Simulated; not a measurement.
# SiSnSc3, r2SCAN with spin-orbit coupling: a self-consistent calculation at fixed positions

Program: an electronic-structure code (development build), plane waves with its own PAW datasets. The cell is a known structure type with other elements put in, at an estimated volume. It was generated, and needn't be a real material.

## Input

Lengths are in Å, energies in eV and positions fractional. Keys for the starting density, mixing and convergence are left out.

```yaml
crystal:
  lattice:
    - [4.785166, 0.0, 0.0]
    - [0.0, 4.785166, 0.0]
    - [0.0, 0.0, 4.785166]
  atoms:
    - { symbol: Si, position: [0.5, 0.5, 0.5] }
    - { symbol: Sn, position: [0.0, 0.0, 0.0] }
    - { symbol: Sc, position: [0.0, 0.5, 0.5] }
    - { symbol: Sc, position: [0.5, 0.0, 0.5] }
    - { symbol: Sc, position: [0.5, 0.5, 0.0] }
kpoints:
  mp_grid: { grid: [4, 4, 4], shift: [0.0, 0.0, 0.0] }
magnetization:
  noncollinear: true
  spin_orbit: true
scf:
  occupations: { method: cold, width: 0.2983 }
hamiltonian:
  pseudopotentials: { kind: paw_fr }
  xc: r2scan
basis:
  ecutwfc: 500
```

## Result

- Free energy: -13089.1440 eV per cell, -2617.8288 eV per atom (its zero depends on the PAW datasets)
- Energy extrapolated to zero smearing: -13089.1414 eV per cell
- Valence electrons: 51
- k-points at the start of the run: 10
- Spin: spinor wavefunctions, with every site's spin moment under 0.01 μB

Electrons near each atom are the smooth valence density's integral over a sphere (radii in Å: Si 1.40, Sn 1.40, Sc 1.40). The spheres may overlap, only waves up to 11 Å⁻¹ are summed, and the values aren't ionic charges.

| Atom | Electrons |
|---|---|
| Si 1 | 4.20 |
| Sn 2 | 12.23 |
| Sc 3 | 9.67 |
| Sc 4 | 9.67 |
| Sc 5 | 9.67 |

Long-wave Fourier components of the smooth valence density, as its integral over the cell times exp(-iG·r), in electrons:

| h k l | d, Å | Re | Im |
|---|---|---|---|
| 0 0 1 | 4.785 | -0.13 | 0.00 |
| 0 1 0 | 4.785 | -0.13 | 0.00 |
| 1 0 0 | 4.785 | -0.13 | 0.00 |
| 0 1 1 | 3.384 | 3.80 | 0.00 |
| 0 1 -1 | 3.384 | 3.80 | 0.00 |
| 1 0 1 | 3.384 | 3.80 | 0.00 |
| 1 0 -1 | 3.384 | 3.80 | 0.00 |
| 1 1 0 | 3.384 | 3.80 | 0.00 |
| 1 -1 0 | 3.384 | 3.80 | 0.00 |
| 1 1 1 | 2.763 | 24.2 | 0.00 |
| 1 1 -1 | 2.763 | 24.2 | 0.00 |
| 1 -1 1 | 2.763 | 24.2 | 0.00 |
| 1 -1 -1 | 2.763 | 24.2 | 0.00 |
| 0 0 2 | 2.393 | 22.0 | 0.00 |

This state isn't known to be the ground state.
